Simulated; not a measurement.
# Ca6N2P2, r2SCAN: a self-consistent calculation at fixed positions

Program: an electronic-structure code (development build), plane waves with its own PAW datasets. The cell is a slab in vacuum. It was generated, and needn't be a real material.

## Input

Lengths are in Å, energies in eV and positions fractional. Keys for the starting density, mixing and convergence are left out.

```yaml
crystal:
  lattice:
    - [4.730891, 0.0, 0.0]
    - [0.163805, -4.777806, 0.0]
    - [0.0, 0.0, 24.13171695]
  atoms:
    - { symbol: Ca, position: [0.478543, 0.519823, 0.44975304] }
    - { symbol: Ca, position: [0.512129, 0.56295, 0.64776646] }
    - { symbol: Ca, position: [0.50844, 0.990789, 0.36167354] }
    - { symbol: Ca, position: [0.499401, 0.020322, 0.54695162] }
    - { symbol: Ca, position: [0.996574, 0.523549, 0.35223354] }
    - { symbol: Ca, position: [0.007519, 0.588931, 0.55002214] }
    - { symbol: "N", position: [0.500907, 0.526126, 0.35397141] }
    - { symbol: "N", position: [0.497128, 0.531529, 0.54803224] }
    - { symbol: P, position: [0.035992, 0.993515, 0.44574423] }
    - { symbol: P, position: [0.017575, 0.046634, 0.64382837] }
kpoints:
  mp_grid: { grid: [4, 4, 1], shift: [0.0, 0.0, 0.0] }
magnetization:
  spin_polarized: false
scf:
  occupations: { method: fermi_dirac, width: 0.0356 }
  lower_state_search: "off"
hamiltonian:
  pseudopotentials: { kind: paw }
  xc: r2scan
efield:
  axis: 3
  dipole_correction: true
basis:
  ecutwfc: 500
```

## Result

- Free energy: -13226.7216 eV per cell, -1322.6722 eV per atom (its zero depends on the PAW datasets)
- Energy extrapolated to zero smearing: -13226.7133 eV per cell
- Valence electrons: 80
- k-points at the start of the run: 10
- Spin: not polarised

Electrons near each atom are the smooth valence density's integral over a sphere (radii in Å: Ca 1.40, N 1.02, P 1.39). The spheres may overlap, only waves up to 11 Å⁻¹ are summed, and the values aren't ionic charges.

| Atom | Electrons |
|---|---|
| Ca 1 | 8.60 |
| Ca 2 | 8.35 |
| Ca 3 | 8.59 |
| Ca 4 | 8.55 |
| Ca 5 | 8.54 |
| Ca 6 | 8.57 |
| N 7 | 4.79 |
| N 8 | 4.84 |
| P 9 | 4.34 |
| P 10 | 4.21 |

Long-wave Fourier components of the smooth valence density, as its integral over the cell times exp(-iG·r), in electrons:

| h k l | d, Å | Re | Im |
|---|---|---|---|
| 0 0 1 | 24.132 | -62.0 | -4.88 |
| 0 0 2 | 12.066 | 21.7 | 4.40 |
| 0 0 3 | 8.044 | 11.6 | 2.42 |
| 0 0 4 | 6.033 | -19.0 | -11.5 |
| 0 0 5 | 4.826 | 4.94 | 16.9 |
| 0 1 0 | 4.778 | -15.4 | 9.20 |
| 1 0 0 | 4.728 | -17.2 | -1.55 |
| 0 1 1 | 4.687 | 10.9 | -5.98 |
| 0 1 -1 | 4.687 | 11.9 | -8.53 |
| 1 0 1 | 4.640 | 13.6 | 2.17 |
| 1 0 -1 | 4.640 | 13.8 | 1.22 |
| 0 1 2 | 4.442 | -1.65 | 1.89 |
| 0 1 -2 | 4.442 | -3.99 | 3.82 |
| 1 0 2 | 4.402 | -5.18 | -2.84 |

This state isn't known to be the ground state.
